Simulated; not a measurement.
# Tl4Cr2O7, r2SCAN +U: a self-consistent calculation at fixed positions

Program: an electronic-structure code (development build), plane waves with its own PAW datasets. The cell is a known structure type with other elements put in, then strained and with its atoms displaced. It was generated, and needn't be a real material.

## Input

Lengths are in Å, energies in eV and positions fractional. Keys for the starting density, mixing and convergence are left out.

```yaml
crystal:
  lattice:
    - [2.885945, 5.024688, 0.025613]
    - [-2.890896, 5.027546, -0.00878]
    - [0.044779, 0.012653, 7.588578]
  atoms:
    - { symbol: Tl, position: [0.335627, 0.334315, 0.595008] }
    - { symbol: Tl, position: [0.640415, 0.689218, 0.42001] }
    - { symbol: Tl, position: [0.320196, 0.319617, 0.067729] }
    - { symbol: Tl, position: [0.69715, 0.665426, 0.905441] }
    - { symbol: Cr, position: [0.988302, 0.014239, 0.257032] }
    - { symbol: Cr, position: [0.983352, 0.014687, 0.733089] }
    - { symbol: O, position: [0.99768, 0.995685, 0.48993] }
    - { symbol: O, position: [0.155111, 0.6901, 0.801065] }
    - { symbol: O, position: [0.155674, 0.163984, 0.805337] }
    - { symbol: O, position: [0.676636, 0.147798, 0.807686] }
    - { symbol: O, position: [0.840549, 0.321758, 0.204026] }
    - { symbol: O, position: [0.326048, 0.836757, 0.206432] }
    - { symbol: O, position: [0.862154, 0.829546, 0.199729] }
kpoints:
  mp_grid: { grid: [4, 4, 3], shift: [0.0, 0.5, 0.0] }
magnetization:
  spin_polarized: false
scf:
  occupations: { method: fermi_dirac }
  lower_state_search: "off"
hamiltonian:
  pseudopotentials: { kind: paw }
  xc: r2scan
  hubbard:
    projectors: all-electron-ortho-atomic
    sites: [{ species: Cr, l: d, u_eff: 5.68 }]
basis:
  ecutwfc: 500
```

## Result

- Free energy: -56566.4419 eV per cell, -4351.2648 eV per atom (its zero depends on the PAW datasets)
- Energy extrapolated to zero smearing: -56566.3849 eV per cell
- Valence electrons: 122
- k-points at the start of the run: 24
- Spin: not polarised

Electrons near each atom are the smooth valence density's integral over a sphere (radii in Å: Tl 1.40, Cr 1.40, O 0.95). The spheres may overlap, only waves up to 11 Å⁻¹ are summed, and the values aren't ionic charges.

| Atom | Electrons |
|---|---|
| Tl 1 | 11.25 |
| Tl 2 | 11.22 |
| Tl 3 | 11.16 |
| Tl 4 | 11.14 |
| Cr 5 | 16.40 |
| Cr 6 | 15.81 |
| O 7 | 5.73 |
| O 8 | 5.70 |
| O 9 | 5.71 |
| O 10 | 5.78 |
| O 11 | 5.79 |
| O 12 | 5.68 |
| O 13 | 5.74 |

Eigenvalues of the Hubbard occupation matrices (for one spin):

- Cr 5 3d: 0.32 0.36 0.41 0.42 0.66
- Cr 6 3d: 0.27 0.31 0.37 0.39 0.82

Long-wave Fourier components of the smooth valence density, as its integral over the cell times exp(-iG·r), in electrons:

| h k l | d, Å | Re | Im |
|---|---|---|---|
| 0 0 1 | 7.588 | 3.57 | 1.93 |
| 1 1 0 | 5.026 | 13.2 | 0.54 |
| 0 1 0 | 5.011 | 17.6 | -1.13 |
| 1 0 0 | 5.006 | 17.2 | 1.31 |
| 1 0 1 | 4.202 | 4.83 | -0.76 |
| 0 1 -1 | 4.198 | -13.4 | -0.58 |
| 1 1 1 | 4.197 | -17.3 | -0.96 |
| 1 1 -1 | 4.184 | 2.11 | 3.40 |
| 0 1 1 | 4.165 | 3.16 | -3.53 |
| 1 0 -1 | 4.156 | -8.05 | 0.23 |
| 0 0 2 | 3.794 | -23.3 | 1.37 |
| 1 0 2 | 3.041 | -42.4 | -3.15 |
| 0 1 -2 | 3.037 | -7.24 | -0.03 |
| 1 1 2 | 3.033 | -10.3 | 0.04 |

This state isn't known to be the ground state.
